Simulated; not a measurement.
# S6Ba2Ru2Mg2, a composed functional: a self-consistent calculation at fixed positions

Program: an electronic-structure code (development build), plane waves with its own PAW datasets. The cell is a known structure type with other elements put in, at an estimated volume. It was generated, and needn't be a real material.

## Input

Lengths are in Å, energies in eV and positions fractional. Keys for the starting density, mixing and convergence are left out.

```yaml
crystal:
  lattice:
    - [0.0, 3.834341, 0.0]
    - [8.281947, -1.91717, 0.0]
    - [1.860209, 0.0, -7.912421]
  atoms:
    - { symbol: S, position: [0.5, 0.0, 0.5] }
    - { symbol: S, position: [0.6764, 0.3528, 0.6986] }
    - { symbol: S, position: [0.3236, 0.6472, 0.3014] }
    - { symbol: S, position: [0.0, 0.0, 0.0] }
    - { symbol: S, position: [0.3263, 0.6526, 0.8683] }
    - { symbol: S, position: [0.6737, 0.3474, 0.1317] }
    - { symbol: Ba, position: [0.136, 0.272, 0.4315] }
    - { symbol: Ba, position: [0.864, 0.728, 0.5685] }
    - { symbol: Ru, position: [0.5138, 0.0276, 0.7911] }
    - { symbol: Ru, position: [0.4862, 0.9724, 0.2089] }
    - { symbol: Mg, position: [0.1638, 0.3276, 0.9195] }
    - { symbol: Mg, position: [0.8362, 0.6724, 0.0805] }
kpoints:
  mp_grid: { grid: [5, 3, 3], shift: [0.5, 0.0, 0.5] }
magnetization:
  spin_polarized: false
scf:
  occupations: { method: fermi_dirac, width: 0.0344 }
  lower_state_search: "off"
hamiltonian:
  pseudopotentials: { kind: paw }
  xc: { exchange: pbe, correlation: pbe }
basis:
  ecutwfc: 420
```

## Result

- Free energy: -32927.2333 eV per cell, -2743.9361 eV per atom (its zero depends on the PAW datasets)
- Energy extrapolated to zero smearing: -32927.2079 eV per cell
- Valence electrons: 108
- k-points at the start of the run: 23
- Spin: not polarised

Electrons near each atom are the smooth valence density's integral over a sphere (radii in Å: S 1.32, Ba 1.40, Ru 1.40, Mg 1.40). The spheres may overlap, only waves up to 11 Å⁻¹ are summed, and the values aren't ionic charges.

| Atom | Electrons |
|---|---|
| S 1 | 5.53 |
| S 2 | 5.37 |
| S 3 | 5.37 |
| S 4 | 5.39 |
| S 5 | 5.35 |
| S 6 | 5.35 |
| Ba 7 | 7.47 |
| Ba 8 | 7.47 |
| Ru 9 | 14.81 |
| Ru 10 | 14.81 |
| Mg 11 | 8.95 |
| Mg 12 | 8.95 |

Long-wave Fourier components of the smooth valence density, as its integral over the cell times exp(-iG·r), in electrons:

| h k l | d, Å | Re | Im |
|---|---|---|---|
| 0 1 0 | 8.062 | 16.0 | 0.00 |
| 0 0 1 | 7.912 | 12.5 | 0.00 |
| 0 1 1 | 6.431 | 7.17 | 0.00 |
| 0 1 -1 | 5.094 | -8.28 | 0.00 |
| 0 2 0 | 4.031 | 5.93 | 0.00 |
| 0 2 1 | 3.979 | 6.81 | 0.00 |
| 0 0 2 | 3.956 | -4.63 | 0.00 |
| 0 1 2 | 3.925 | -1.86 | 0.00 |
| 1 0 0 | 3.730 | -14.9 | 0.00 |
| 1 -1 0 | 3.730 | -14.9 | 0.00 |
| 1 0 1 | 3.445 | 1.85 | 0.00 |
| 1 -1 -1 | 3.445 | 1.85 | 0.00 |
| 1 0 -1 | 3.307 | 0.93 | 0.00 |
| 1 -1 1 | 3.307 | 0.93 | 0.00 |

This state isn't known to be the ground state.
